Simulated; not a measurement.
# K2ScF6Na, PBE: a self-consistent calculation at fixed positions

Program: an electronic-structure code (development build), plane waves with its own PAW datasets. The cell is disordered. It was generated, and needn't be a real material.

## Input

Lengths are in Å, energies in eV and positions fractional. Keys for the starting density, mixing and convergence are left out.

```yaml
crystal:
  lattice:
    - [5.144801, -0.248371, -0.028634]
    - [-1.017097, 5.620214, -1.318715]
    - [-0.332614, -0.022341, 6.098228]
  atoms:
    - { symbol: K, position: [0.267965, 0.429507, 0.757398] }
    - { symbol: K, position: [0.672335, 0.025895, 0.838492] }
    - { symbol: Sc, position: [0.368008, 0.999949, 0.327187] }
    - { symbol: F, position: [0.867754, 0.35897, 0.44405] }
    - { symbol: F, position: [0.840239, 0.087119, 0.266855] }
    - { symbol: F, position: [0.106045, 0.304269, 0.241122] }
    - { symbol: F, position: [0.326634, 0.570219, 0.260218] }
    - { symbol: F, position: [0.583667, 0.4106, 0.333111] }
    - { symbol: F, position: [0.865212, 0.913004, 0.45018] }
    - { symbol: Na, position: [0.84136, 0.625978, 0.098788] }
kpoints:
  mp_grid: { grid: [4, 3, 3], shift: [0.0, 0.0, 0.0] }
magnetization:
  spin_polarized: false
scf:
  occupations: { method: fermi_dirac }
  lower_state_search: "off"
hamiltonian:
  pseudopotentials: { kind: paw }
  xc: pbe
basis:
  ecutwfc: 420
```

## Result

- Free energy: -11536.5781 eV per cell, -1153.6578 eV per atom (its zero depends on the PAW datasets)
- Energy extrapolated to zero smearing: -11536.4465 eV per cell
- Valence electrons: 80
- k-points at the start of the run: 19
- Spin: not polarised

Electrons near each atom are the smooth valence density's integral over a sphere (radii in Å: K 1.40, Sc 1.40, F 0.96, Na 1.40). The spheres may overlap, only waves up to 11 Å⁻¹ are summed, and the values aren't ionic charges.

| Atom | Electrons |
|---|---|
| K 1 | 7.84 |
| K 2 | 7.87 |
| Sc 3 | 9.22 |
| F 4 | 6.71 |
| F 5 | 6.75 |
| F 6 | 6.68 |
| F 7 | 6.66 |
| F 8 | 6.65 |
| F 9 | 6.68 |
| Na 10 | 8.25 |

Long-wave Fourier components of the smooth valence density, as its integral over the cell times exp(-iG·r), in electrons:

| h k l | d, Å | Re | Im |
|---|---|---|---|
| 0 0 1 | 5.921 | -10.2 | -29.0 |
| 0 1 0 | 5.556 | -2.67 | -10.4 |
| 1 0 0 | 4.995 | 3.09 | 8.06 |
| 0 1 -1 | 4.640 | -0.73 | 4.34 |
| 1 -1 0 | 4.250 | 0.78 | 12.4 |
| 1 0 -1 | 4.050 | -2.73 | 3.54 |
| 0 1 1 | 3.642 | -6.61 | 8.91 |
| 1 0 1 | 3.622 | 0.71 | -4.68 |
| 1 -1 1 | 3.602 | -3.48 | -1.34 |
| 1 1 0 | 3.341 | -2.51 | 7.26 |
| 1 -1 -1 | 3.320 | 4.21 | 0.46 |
| 1 1 -1 | 3.227 | 1.86 | 8.78 |
| 0 0 2 | 2.961 | -18.4 | 15.8 |
| 0 1 -2 | 2.917 | -5.54 | -0.45 |

This state isn't known to be the ground state.
